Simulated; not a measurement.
# Gd2Mo2C3, a composed functional +U: a self-consistent calculation at fixed positions

Program: an electronic-structure code (development build), plane waves with its own PAW datasets. The cell is a slab in vacuum. It was generated, and needn't be a real material.

## Input

Lengths are in Å, energies in eV and positions fractional. Keys for the starting density, mixing and convergence are left out.

```yaml
crystal:
  lattice:
    - [6.363151, 0.0, 0.0]
    - [-1.429991, -6.365611, 0.0]
    - [0.0, 0.0, 18.54551671]
  atoms:
    - { symbol: Gd, position: [0.279954, 0.905086, 0.47794605] }
    - { symbol: Gd, position: [0.824188, 0.234686, 0.4583318] }
    - { symbol: Mo, position: [0.740147, 0.742747, 0.46473788] }
    - { symbol: Mo, position: [0.373769, 0.399228, 0.47236847] }
    - { symbol: C, position: [0.646501, 0.480114, 0.53383568] }
    - { symbol: C, position: [0.662511, 0.944393, 0.5416682] }
    - { symbol: C, position: [0.153777, 0.210604, 0.53699719] }
kpoints:
  mp_grid: { grid: [3, 3, 1], shift: [0.5, 0.0, 0.0] }
magnetization:
  spin_polarized: false
scf:
  occupations: { method: fermi_dirac }
hamiltonian:
  pseudopotentials: { kind: paw }
  xc: { exchange: { rpw86: 0.26, pbe: 0.74 }, correlation: lda }
  hubbard:
    projectors: all-electron-ortho-atomic
    sites:
      - { species: Gd, l: f, u_eff: 2.11 }
      - { species: Mo, l: d, u_eff: 1.33 }
efield:
  axis: 3
  dipole_correction: true
basis:
  ecutwfc: 420
```

## Result

- Free energy: -29616.0271 eV per cell, -4230.8610 eV per atom (its zero depends on the PAW datasets)
- Energy extrapolated to zero smearing: -29615.8446 eV per cell
- Valence electrons: 76
- k-points at the start of the run: 5
- Spin: not polarised

Electrons near each atom are the smooth valence density's integral over a sphere (radii in Å: Gd 1.40, Mo 1.40, C 1.06). The spheres may overlap, only waves up to 11 Å⁻¹ are summed, and the values aren't ionic charges.

| Atom | Electrons |
|---|---|
| Gd 1 | 15.83 |
| Gd 2 | 15.90 |
| Mo 3 | 12.68 |
| Mo 4 | 12.73 |
| C 5 | 3.57 |
| C 6 | 3.43 |
| C 7 | 3.48 |

Eigenvalues of the Hubbard occupation matrices (for one spin):

- Gd 1 4f: 0.00 0.00 0.01 0.94 0.95 0.97 0.98
- Gd 2 4f: 0.00 0.00 0.01 0.93 0.95 0.97 0.98
- Mo 3 4d: 0.39 0.45 0.48 0.56 0.69
- Mo 4 4d: 0.38 0.46 0.48 0.56 0.68

Long-wave Fourier components of the smooth valence density, as its integral over the cell times exp(-iG·r), in electrons:

| h k l | d, Å | Re | Im |
|---|---|---|---|
| 0 0 1 | 18.546 | -73.0 | -9.46 |
| 0 0 2 | 9.273 | 64.7 | 17.5 |
| 0 1 0 | 6.366 | 4.74 | -4.64 |
| 1 0 0 | 6.208 | -7.26 | 5.05 |
| 0 0 3 | 6.182 | -52.8 | -23.3 |
| 0 1 1 | 6.021 | -5.30 | 4.25 |
| 0 1 -1 | 6.021 | -3.95 | 4.30 |
| 1 0 1 | 5.887 | 8.89 | -4.58 |
| 1 0 -1 | 5.887 | 5.33 | -4.24 |
| 0 1 2 | 5.248 | 5.54 | -3.14 |
| 0 1 -2 | 5.248 | 3.06 | -3.37 |
| 1 0 2 | 5.159 | -9.92 | 2.94 |
| 1 0 -2 | 5.159 | -3.47 | 2.34 |
| 1 -1 0 | 5.030 | 4.10 | 1.09 |

This state isn't known to be the ground state.
